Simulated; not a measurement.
# CrF6Rb2Na, a composed functional: a self-consistent calculation at fixed positions

Program: an electronic-structure code (development build), plane waves with its own PAW datasets. The cell is a known structure type with other elements put in, at an estimated volume. It was generated, and needn't be a real material.

## Input

Lengths are in Å, energies in eV and positions fractional. Keys for the starting density, mixing and convergence are left out.

```yaml
crystal:
  lattice:
    - [0.0, 4.29443022, 4.29443022]
    - [4.29443022, 0.0, 4.29443022]
    - [4.29443022, 4.29443022, 0.0]
  atoms:
    - { symbol: Cr, position: [0.0, 0.0, 0.0] }
    - { symbol: F, position: [0.7707, 0.2293, 0.2293] }
    - { symbol: F, position: [0.2293, 0.7707, 0.2293] }
    - { symbol: F, position: [0.2293, 0.7707, 0.7707] }
    - { symbol: F, position: [0.7707, 0.2293, 0.7707] }
    - { symbol: F, position: [0.2293, 0.2293, 0.7707] }
    - { symbol: F, position: [0.7707, 0.7707, 0.2293] }
    - { symbol: Rb, position: [0.25, 0.25, 0.25] }
    - { symbol: Rb, position: [0.75, 0.75, 0.75] }
    - { symbol: Na, position: [0.5, 0.5, 0.5] }
kpoints:
  mp_grid: { grid: [4, 4, 4], shift: [0.0, 0.0, 0.0] }
magnetization:
  spin_polarized: false
scf:
  occupations: { method: fermi_dirac }
  lower_state_search: "off"
hamiltonian:
  pseudopotentials: { kind: paw }
  xc: { exchange: r2scan, correlation: pbesol }
basis:
  ecutwfc: 500
```

## Result

- Free energy: -16325.2279 eV per cell, -1632.5228 eV per atom (its zero depends on the PAW datasets)
- Energy extrapolated to zero smearing: -16325.0217 eV per cell
- Valence electrons: 83
- k-points at the start of the run: 8
- Spin: not polarised

Electrons near each atom are the smooth valence density's integral over a sphere (radii in Å: Cr 1.40, F 0.96, Rb 1.40, Na 1.40). The spheres may overlap, only waves up to 11 Å⁻¹ are summed, and the values aren't ionic charges.

| Atom | Electrons |
|---|---|
| Cr 1 | 13.79 |
| F 2 | 6.75 |
| F 3 | 6.75 |
| F 4 | 6.75 |
| F 5 | 6.75 |
| F 6 | 6.75 |
| F 7 | 6.75 |
| Rb 8 | 7.47 |
| Rb 9 | 7.47 |
| Na 10 | 8.34 |

Long-wave Fourier components of the smooth valence density, as its integral over the cell times exp(-iG·r), in electrons:

| h k l | d, Å | Re | Im |
|---|---|---|---|
| 0 0 1 | 4.959 | 8.87 | 0.00 |
| 0 1 0 | 4.959 | 8.87 | 0.00 |
| 1 0 0 | 4.959 | 8.87 | 0.00 |
| 1 1 1 | 4.959 | 8.87 | 0.00 |
| 0 1 1 | 4.294 | 19.7 | 0.00 |
| 1 0 1 | 4.294 | 19.7 | 0.00 |
| 1 1 0 | 4.294 | 19.7 | 0.00 |
| 0 1 -1 | 3.037 | 14.0 | 0.00 |
| 1 0 -1 | 3.037 | 14.0 | 0.00 |
| 1 1 2 | 3.037 | 14.0 | 0.00 |
| 1 2 1 | 3.037 | 14.0 | 0.00 |
| 1 -1 0 | 3.037 | 14.0 | 0.00 |
| 2 1 1 | 3.037 | 14.0 | 0.00 |
| 1 1 -1 | 2.590 | 0.83 | 0.00 |

This state isn't known to be the ground state.
